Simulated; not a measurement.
# TiF4, r2SCAN: a self-consistent calculation at fixed positions

Program: an electronic-structure code (development build), plane waves with its own PAW datasets. The system is an isolated atom, molecule or cluster in a periodic box.

## Input

Lengths are in Å, energies in eV and positions fractional. Keys for the starting density, mixing and convergence are left out.

```yaml
crystal:
  lattice:
    - [13.478843, 0.0, 0.0]
    - [0.0, 14.090122, 0.0]
    - [0.0, 0.0, 14.1905]
  atoms:
    - { symbol: Ti, position: [0.493425992, 0.507958472, 0.497685526] }
    - { symbol: F, position: [0.39930664, 0.513814861, 0.620718687] }
    - { symbol: F, position: [0.413417021, 0.529631857, 0.379281313] }
    - { symbol: F, position: [0.569333803, 0.381983314, 0.495197923] }
    - { symbol: F, position: [0.60069336, 0.618016686, 0.525443556] }
kpoints:
  mp_grid: { grid: [1, 1, 1], shift: [0.0, 0.0, 0.0] }
magnetization:
  spin_polarized: false
scf:
  occupations: { method: fermi_dirac }
  lower_state_search: "off"
hamiltonian:
  pseudopotentials: { kind: paw }
  xc: r2scan
basis:
  ecutwfc: 500
```

## Result

- Free energy: -5744.3447 eV per cell, -1148.8689 eV per atom (its zero depends on the PAW datasets)
- Energy extrapolated to zero smearing: -5744.3447 eV per cell
- Valence electrons: 40
- k-points at the start of the run: 1
- Spin: not polarised

Electrons near each atom are the smooth valence density's integral over a sphere (radii in Å: Ti 1.40, F 0.96). The spheres may overlap, only waves up to 11 Å⁻¹ are summed, and the values aren't ionic charges.

| Atom | Electrons |
|---|---|
| Ti 1 | 10.36 |
| F 2 | 6.56 |
| F 3 | 6.60 |
| F 4 | 6.59 |
| F 5 | 6.56 |

Long-wave Fourier components of the smooth valence density, as its integral over the cell times exp(-iG·r), in electrons:

| h k l | d, Å | Re | Im |
|---|---|---|---|
| 0 0 1 | 14.191 | -35.3 | 0.81 |
| 0 1 0 | 14.090 | -35.4 | 2.50 |
| 1 0 0 | 13.479 | -34.8 | -1.11 |
| 0 1 1 | 9.998 | 30.5 | -2.50 |
| 0 1 -1 | 9.998 | 31.3 | -1.25 |
| 1 0 1 | 9.773 | 30.7 | -1.36 |
| 1 0 -1 | 9.773 | 31.1 | -0.65 |
| 1 1 0 | 9.740 | 31.1 | 1.23 |
| 1 -1 0 | 9.740 | 30.6 | 4.57 |
| 1 1 1 | 8.030 | -26.8 | -0.14 |
| 1 1 -1 | 8.030 | -27.5 | 0.86 |
| 1 -1 1 | 8.030 | -27.4 | -1.01 |
| 1 -1 -1 | 8.030 | -26.9 | -2.89 |
| 0 0 2 | 7.095 | 24.1 | -1.51 |

This state isn't known to be the ground state.
